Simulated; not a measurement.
# TaCuN2, PBE: a self-consistent calculation at fixed positions

Program: an electronic-structure code (development build), plane waves with its own PAW datasets. The cell matches entry 4030363 of the Crystallography Open Database, at 1.024 times its volume per atom.

## Input

Lengths are in Å, energies in eV and positions fractional. Keys for the starting density, mixing and convergence are left out.

```yaml
crystal:
  lattice:
    - [3.161317, 0.0, 0.0]
    - [-1.580659, 2.737785, 0.0]
    - [0.0, -1.825187, 5.859596]
  atoms:
    - { symbol: Ta, position: [0.5, 0.0, 0.5] }
    - { symbol: Cu, position: [0.0, 0.0, 0.0] }
    - { symbol: "N", position: [0.119, 0.238, 0.357] }
    - { symbol: "N", position: [0.881, 0.762, 0.643] }
kpoints:
  mp_grid: { grid: [7, 7, 3], shift: [0.0, 0.0, 0.0] }
magnetization:
  spin_polarized: false
scf:
  occupations: { method: fermi_dirac }
  lower_state_search: "off"
hamiltonian:
  pseudopotentials: { kind: paw }
  xc: pbe
basis:
  ecutwfc: 420
```

## Result

- Free energy: -17326.1557 eV per cell, -4331.5389 eV per atom (its zero depends on the PAW datasets)
- Energy extrapolated to zero smearing: -17326.1555 eV per cell
- Valence electrons: 42
- k-points at the start of the run: 44
- Spin: not polarised

Electrons near each atom are the smooth valence density's integral over a sphere (radii in Å: Ta 1.40, Cu 1.40, N 1.02). The spheres may overlap, only waves up to 11 Å⁻¹ are summed, and the values aren't ionic charges.

| Atom | Electrons |
|---|---|
| Ta 1 | 12.07 |
| Cu 2 | 18.36 |
| N 3 | 5.17 |
| N 4 | 5.17 |

Long-wave Fourier components of the smooth valence density, as its integral over the cell times exp(-iG·r), in electrons:

| h k l | d, Å | Re | Im |
|---|---|---|---|
| 0 0 1 | 5.860 | 1.31 | 0.00 |
| 0 0 2 | 2.930 | 19.2 | 0.00 |
| 0 1 -1 | 2.705 | 12.8 | 0.00 |
| 1 0 0 | 2.705 | 12.8 | 0.00 |
| 1 -1 0 | 2.705 | 12.8 | 0.00 |
| 0 1 0 | 2.614 | 19.4 | 0.00 |
| 1 0 -1 | 2.614 | 19.4 | 0.00 |
| 1 -1 1 | 2.614 | 19.4 | 0.00 |
| 0 1 -2 | 2.324 | 12.0 | 0.00 |
| 1 0 1 | 2.324 | 12.0 | 0.00 |
| 1 -1 -1 | 2.324 | 12.0 | 0.00 |
| 0 1 1 | 2.160 | 4.02 | 0.00 |
| 1 0 -2 | 2.160 | 4.02 | 0.00 |
| 1 -1 2 | 2.160 | 4.02 | 0.00 |

This state isn't known to be the ground state.
